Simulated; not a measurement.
# S4Gd2K2, PBE: a self-consistent calculation at fixed positions

Program: an electronic-structure code (development build), plane waves with its own PAW datasets. The cell is strained, with displaced atoms. It was generated, and needn't be a real material.

## Input

Lengths are in Å, energies in eV and positions fractional. Keys for the starting density, mixing and convergence are left out.

```yaml
crystal:
  lattice:
    - [6.545107, 3.630051, -0.049287]
    - [-2.051317, 3.404217, 0.106807]
    - [-0.205133, -2.166777, 7.145373]
  atoms:
    - { symbol: S, position: [0.140846, 0.397156, 0.703448] }
    - { symbol: S, position: [0.600019, 0.815956, 0.721406] }
    - { symbol: S, position: [0.389136, 0.089652, 0.278996] }
    - { symbol: S, position: [0.869411, 0.722349, 0.328077] }
    - { symbol: Gd, position: [0.293126, 0.77715, 0.522191], spin: 7.0 }
    - { symbol: Gd, position: [0.754612, 0.25333, 0.491606], spin: -7.0 }
    - { symbol: K, position: [0.99152, 0.024897, 0.989533] }
    - { symbol: K, position: [0.530565, 0.516407, 0.96121] }
kpoints:
  mp_grid: { grid: [3, 5, 3], shift: [0.0, 0.0, 0.5] }
magnetization:
  spin_polarized: true
scf:
  occupations: { method: fermi_dirac }
hamiltonian:
  pseudopotentials: { kind: paw }
  xc: pbe
basis:
  ecutwfc: 420
```

## Result

- Free energy: -25361.4089 eV per cell, -3170.1761 eV per atom (its zero depends on the PAW datasets)
- Energy extrapolated to zero smearing: -25361.4087 eV per cell
- Valence electrons: 78
- k-points at the start of the run: 23
- Spin: collinear
- Total spin moment of the cell: about 0.0 μB

Electrons near each atom are the smooth valence density's integral over a sphere (radii in Å: S 1.32, Gd 1.40, K 1.40). The spheres may overlap, only waves up to 11 Å⁻¹ are summed, and the values aren't ionic charges. The spin moments are the program's own, from other spheres that don't overlap.

| Atom | Electrons | Spin moment, μB |
|---|---|---|
| S 1 | 5.38 | 0.00 |
| S 2 | 5.51 | 0.00 |
| S 3 | 5.35 | 0.00 |
| S 4 | 5.46 | 0.01 |
| Gd 5 | 15.79 | 6.83 |
| Gd 6 | 15.73 | -6.83 |
| K 7 | 7.84 | 0.00 |
| K 8 | 7.99 | 0.00 |

Long-wave Fourier components of the smooth valence density, as its integral over the cell times exp(-iG·r), in electrons:

| h k l | d, Å | Re | Im |
|---|---|---|---|
| 1 0 0 | 7.354 | -5.16 | 1.90 |
| 0 0 1 | 7.182 | -22.2 | 4.16 |
| 1 0 -1 | 5.683 | -0.63 | 2.50 |
| 1 0 1 | 4.725 | 5.63 | -1.34 |
| 0 1 0 | 3.878 | 2.91 | 2.50 |
| 0 1 -1 | 3.773 | 0.97 | 3.26 |
| 2 0 0 | 3.677 | -10.2 | 5.49 |
| 0 0 2 | 3.591 | 22.8 | 2.47 |
| 2 0 -1 | 3.546 | 20.1 | -9.84 |
| 1 -1 0 | 3.541 | -10.4 | 2.82 |
| 1 0 -2 | 3.488 | 6.87 | 3.23 |
| 1 1 -1 | 3.390 | -10.6 | 0.33 |
| 1 1 0 | 3.329 | 20.6 | -7.12 |
| 1 -1 1 | 3.326 | 20.9 | 0.21 |

This state isn't known to be the ground state.
